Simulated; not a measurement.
# W4Hf2, r2SCAN: a self-consistent calculation at fixed positions

Program: an electronic-structure code (development build), plane waves with its own PAW datasets. The cell matches entry 1537908 of the Crystallography Open Database, at 1.001 times its volume per atom.

## Input

Lengths are in Å, energies in eV and positions fractional. Keys for the starting density, mixing and convergence are left out.

```yaml
crystal:
  lattice:
    - [0.0, 3.796762, 3.796762]
    - [3.796762, 0.0, 3.796762]
    - [3.796762, 3.796762, 0.0]
  atoms:
    - { symbol: W, position: [0.625, 0.625, 0.625] }
    - { symbol: W, position: [0.125, 0.625, 0.625] }
    - { symbol: W, position: [0.625, 0.625, 0.125] }
    - { symbol: W, position: [0.625, 0.125, 0.625] }
    - { symbol: Hf, position: [0.0, 0.0, 0.0] }
    - { symbol: Hf, position: [0.25, 0.25, 0.25] }
kpoints:
  mp_grid: { grid: [4, 4, 4], shift: [0.0, 0.0, 0.0] }
magnetization:
  spin_polarized: false
scf:
  occupations: { method: fermi_dirac }
  lower_state_search: "off"
hamiltonian:
  pseudopotentials: { kind: paw }
  xc: r2scan
basis:
  ecutwfc: 500
```

## Result

- Free energy: -73056.4412 eV per cell, -12176.0735 eV per atom (its zero depends on the PAW datasets)
- Energy extrapolated to zero smearing: -73056.4206 eV per cell
- Valence electrons: 108
- k-points at the start of the run: 8
- Spin: not polarised

Electrons near each atom are the smooth valence density's integral over a sphere (radii in Å: W 1.40, Hf 1.40). The spheres may overlap, only waves up to 11 Å⁻¹ are summed, and the values aren't ionic charges.

| Atom | Electrons |
|---|---|
| W 1 | 12.69 |
| W 2 | 12.69 |
| W 3 | 12.69 |
| W 4 | 12.69 |
| Hf 5 | 23.89 |
| Hf 6 | 23.89 |

Long-wave Fourier components of the smooth valence density, as its integral over the cell times exp(-iG·r), in electrons:

| h k l | d, Å | Re | Im |
|---|---|---|---|
| 0 0 1 | 4.384 | 6.70 | -6.70 |
| 0 1 0 | 4.384 | 6.70 | -6.70 |
| 1 0 0 | 4.384 | 6.70 | -6.70 |
| 1 1 1 | 4.384 | 6.70 | 6.70 |
| 0 1 -1 | 2.685 | 32.1 | 0.00 |
| 1 0 -1 | 2.685 | 32.1 | 0.00 |
| 1 1 2 | 2.685 | 32.1 | 0.00 |
| 1 2 1 | 2.685 | 32.1 | 0.00 |
| 1 -1 0 | 2.685 | 32.1 | 0.00 |
| 2 1 1 | 2.685 | 32.1 | 0.00 |
| 0 1 2 | 2.289 | 21.0 | 21.0 |
| 0 2 1 | 2.289 | 21.0 | 21.0 |
| 1 0 2 | 2.289 | 21.0 | 21.0 |
| 1 1 -1 | 2.289 | 21.0 | -21.0 |

This state isn't known to be the ground state.
